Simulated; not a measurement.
# HoBaFe2O5, PBE: a self-consistent calculation at fixed positions

Program: an electronic-structure code (development build), plane waves with its own PAW datasets. The cell is strained, with displaced atoms. It was generated, and needn't be a real material.

## Input

Lengths are in Å, energies in eV and positions fractional. Keys for the starting density, mixing and convergence are left out.

```yaml
crystal:
  lattice:
    - [4.026945, 0.018097, 0.003629]
    - [0.018076, 4.008062, 0.009089]
    - [0.006991, 0.017529, 7.653183]
  atoms:
    - { symbol: Ho, position: [0.998834, 0.012477, 0.49465] }
    - { symbol: Ba, position: [0.00935, 0.009196, 0.00377] }
    - { symbol: Fe, position: [0.504923, 0.502146, 0.264762] }
    - { symbol: Fe, position: [0.50045, 0.493381, 0.734548] }
    - { symbol: O, position: [0.497472, 0.499055, 0.998721] }
    - { symbol: O, position: [0.501328, 0.999348, 0.319028] }
    - { symbol: O, position: [0.501846, 0.001153, 0.687081] }
    - { symbol: O, position: [0.003183, 0.496455, 0.309782] }
    - { symbol: O, position: [0.99443, 0.498552, 0.681524] }
kpoints:
  mp_grid: { grid: [5, 5, 3], shift: [0.0, 0.0, 0.0] }
magnetization:
  spin_polarized: false
scf:
  occupations: { method: fermi_dirac }
  lower_state_search: "off"
hamiltonian:
  pseudopotentials: { kind: paw }
  xc: pbe
basis:
  ecutwfc: 420
```

## Result

- Free energy: -29068.8193 eV per cell, -3229.8688 eV per atom (its zero depends on the PAW datasets)
- Energy extrapolated to zero smearing: -29068.3223 eV per cell
- Valence electrons: 93
- k-points at the start of the run: 38
- Spin: not polarised

Electrons near each atom are the smooth valence density's integral over a sphere (radii in Å: Ho 1.40, Ba 1.40, Fe 1.40, O 0.95). The spheres may overlap, only waves up to 11 Å⁻¹ are summed, and the values aren't ionic charges.

| Atom | Electrons |
|---|---|
| Ho 1 | 18.88 |
| Ba 2 | 7.35 |
| Fe 3 | 15.79 |
| Fe 4 | 15.78 |
| O 5 | 5.58 |
| O 6 | 5.62 |
| O 7 | 5.60 |
| O 8 | 5.62 |
| O 9 | 5.60 |

Long-wave Fourier components of the smooth valence density, as its integral over the cell times exp(-iG·r), in electrons:

| h k l | d, Å | Re | Im |
|---|---|---|---|
| 0 0 1 | 7.653 | -17.3 | -0.83 |
| 1 0 0 | 4.027 | -9.84 | 0.34 |
| 0 1 0 | 4.008 | -9.89 | -2.13 |
| 0 0 2 | 3.827 | -13.2 | 0.66 |
| 1 0 1 | 3.566 | -13.0 | -1.40 |
| 1 0 -1 | 3.561 | -13.1 | 0.26 |
| 0 1 1 | 3.557 | -12.6 | 0.54 |
| 0 1 -1 | 3.544 | -13.8 | 1.43 |
| 1 1 0 | 2.853 | 25.1 | -1.36 |
| 1 -1 0 | 2.828 | 25.0 | 0.62 |
| 1 0 2 | 2.776 | 32.7 | -0.40 |
| 0 1 2 | 2.774 | 32.8 | 0.50 |
| 1 0 -2 | 2.771 | 32.5 | -0.80 |
| 0 1 -2 | 2.761 | 32.8 | -2.07 |

This state isn't known to be the ground state.
